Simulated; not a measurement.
# PrF6, a composed functional: a self-consistent calculation at fixed positions

Program: an electronic-structure code (development build), plane waves with its own PAW datasets. The system is an isolated atom, molecule or cluster in a periodic box.

## Input

Lengths are in Å, energies in eV and positions fractional. Keys for the starting density, mixing and convergence are left out.

```yaml
crystal:
  lattice:
    - [14.654312, 0.0, 0.0]
    - [0.0, 14.654312, 0.0]
    - [0.0, 0.0, 14.654312]
  atoms:
    - { symbol: Pr, position: [0.5, 0.5, 0.5] }
    - { symbol: F, position: [0.664157197, 0.5, 0.5] }
    - { symbol: F, position: [0.5, 0.664157197, 0.5] }
    - { symbol: F, position: [0.335842803, 0.5, 0.5] }
    - { symbol: F, position: [0.5, 0.335842803, 0.5] }
    - { symbol: F, position: [0.5, 0.5, 0.664157197] }
    - { symbol: F, position: [0.5, 0.5, 0.335842803] }
kpoints:
  mp_grid: { grid: [1, 1, 1], shift: [0.0, 0.0, 0.0] }
magnetization:
  spin_polarized: false
scf:
  occupations: { method: fermi_dirac }
  lower_state_search: "off"
hamiltonian:
  pseudopotentials: { kind: paw }
  xc:
    exchange: { pbe: { weight: 1.0, kappa: 0.488, mu: 0.2647 } }
    correlation: lyp
total_charge: 1
basis:
  ecutwfc: 420
```

## Result

- Free energy: -11805.8595 eV per cell, -1686.5514 eV per atom (its zero depends on the PAW datasets)
- Energy extrapolated to zero smearing: -11805.5835 eV per cell
- Valence electrons: 54
- k-points at the start of the run: 1
- Spin: not polarised

Electrons near each atom are the smooth valence density's integral over a sphere (radii in Å: Pr 1.40, F 0.96). The spheres may overlap, only waves up to 11 Å⁻¹ are summed, and the values aren't ionic charges.

| Atom | Electrons |
|---|---|
| Pr 1 | 9.99 |
| F 2 | 6.37 |
| F 3 | 6.37 |
| F 4 | 6.37 |
| F 5 | 6.37 |
| F 6 | 6.37 |
| F 7 | 6.37 |

Long-wave Fourier components of the smooth valence density, as its integral over the cell times exp(-iG·r), in electrons:

| h k l | d, Å | Re | Im |
|---|---|---|---|
| 0 0 1 | 14.654 | -46.3 | 0.00 |
| 0 1 0 | 14.654 | -46.3 | 0.00 |
| 1 0 0 | 14.654 | -46.3 | 0.00 |
| 0 1 1 | 10.362 | 38.8 | 0.00 |
| 0 1 -1 | 10.362 | 38.8 | 0.00 |
| 1 0 1 | 10.362 | 38.8 | 0.00 |
| 1 0 -1 | 10.362 | 38.8 | 0.00 |
| 1 1 0 | 10.362 | 38.8 | 0.00 |
| 1 -1 0 | 10.362 | 38.8 | 0.00 |
| 1 1 1 | 8.461 | -31.5 | 0.00 |
| 1 1 -1 | 8.461 | -31.5 | 0.00 |
| 1 -1 1 | 8.461 | -31.5 | 0.00 |
| 1 -1 -1 | 8.461 | -31.5 | 0.00 |
| 0 0 2 | 7.327 | 30.6 | 0.00 |

This state isn't known to be the ground state.
